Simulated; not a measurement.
# Cl6B2, HSE06: a self-consistent calculation at fixed positions

Program: an electronic-structure code (development build), plane waves with its own PAW datasets. The cell is a known structure type with other elements put in, then strained and with its atoms displaced. It was generated, and needn't be a real material.

## Input

Lengths are in Å, energies in eV and positions fractional. Keys for the starting density, mixing and convergence are left out.

```yaml
crystal:
  lattice:
    - [3.082262, 5.273488, -0.005259]
    - [3.004203, -5.228225, 0.020228]
    - [2.168369, 0.032109, -6.515165]
  atoms:
    - { symbol: Cl, position: [0.743301, 0.753932, 0.749765] }
    - { symbol: Cl, position: [0.261363, 0.272558, 0.256945] }
    - { symbol: Cl, position: [0.405033, 0.111226, 0.765788] }
    - { symbol: Cl, position: [0.900956, 0.58884, 0.220507] }
    - { symbol: Cl, position: [0.602552, 0.896287, 0.223592] }
    - { symbol: Cl, position: [0.111012, 0.410738, 0.767565] }
    - { symbol: B, position: [0.446587, 0.461737, 0.644622] }
    - { symbol: B, position: [0.541713, 0.546975, 0.335667] }
kpoints:
  mp_grid: { grid: [2, 2, 2], shift: [0, 0, 0] }
magnetization:
  spin_polarized: false
scf:
  occupations: { method: fermi_dirac, width: 0.1305 }
hamiltonian:
  pseudopotentials: { kind: paw }
  xc: hse06
basis:
  ecutwfc: 420
```

## Result

The hybrid ran on the mesh above. Its free energy and density were then corrected to a 4×4×3 mesh, by adding the change that a PBE run showed between the two meshes.

- Free energy: -6794.3209 eV per cell, -849.2901 eV per atom (its zero depends on the PAW datasets)
- Valence electrons: 48
- k-points at the start of the run: 8
- Spin: not polarised

Electrons near each atom are the smooth valence density's integral over a sphere (radii in Å: Cl 1.28, B 1.15). The spheres may overlap, only waves up to 11 Å⁻¹ are summed, and the values aren't ionic charges.

| Atom | Electrons |
|---|---|
| Cl 1 | 6.06 |
| Cl 2 | 6.16 |
| Cl 3 | 6.11 |
| Cl 4 | 6.09 |
| Cl 5 | 6.15 |
| Cl 6 | 6.16 |
| B 7 | 2.52 |
| B 8 | 2.63 |

Long-wave Fourier components of the smooth valence density, as its integral over the cell times exp(-iG·r), in electrons:

| h k l | d, Å | Re | Im |
|---|---|---|---|
| 0 0 1 | 6.520 | 0.37 | -0.03 |
| 1 -1 0 | 5.250 | 8.42 | 1.12 |
| 1 0 0 | 5.090 | -4.77 | -0.22 |
| 0 1 0 | 5.037 | -5.28 | -0.01 |
| 1 0 1 | 4.696 | 4.97 | 0.70 |
| 0 1 1 | 4.640 | 4.21 | 1.46 |
| 1 -1 1 | 4.099 | -2.65 | 0.05 |
| 1 -1 -1 | 4.080 | -2.99 | -0.39 |
| 1 0 -1 | 3.560 | -0.75 | 0.67 |
| 0 1 -1 | 3.548 | -0.64 | -0.17 |
| 0 0 2 | 3.260 | -23.4 | -0.83 |
| 1 0 2 | 3.176 | 3.74 | 0.10 |
| 0 1 2 | 3.154 | 3.89 | 0.24 |
| 1 1 1 | 3.015 | -4.16 | -0.29 |

This state isn't known to be the ground state.
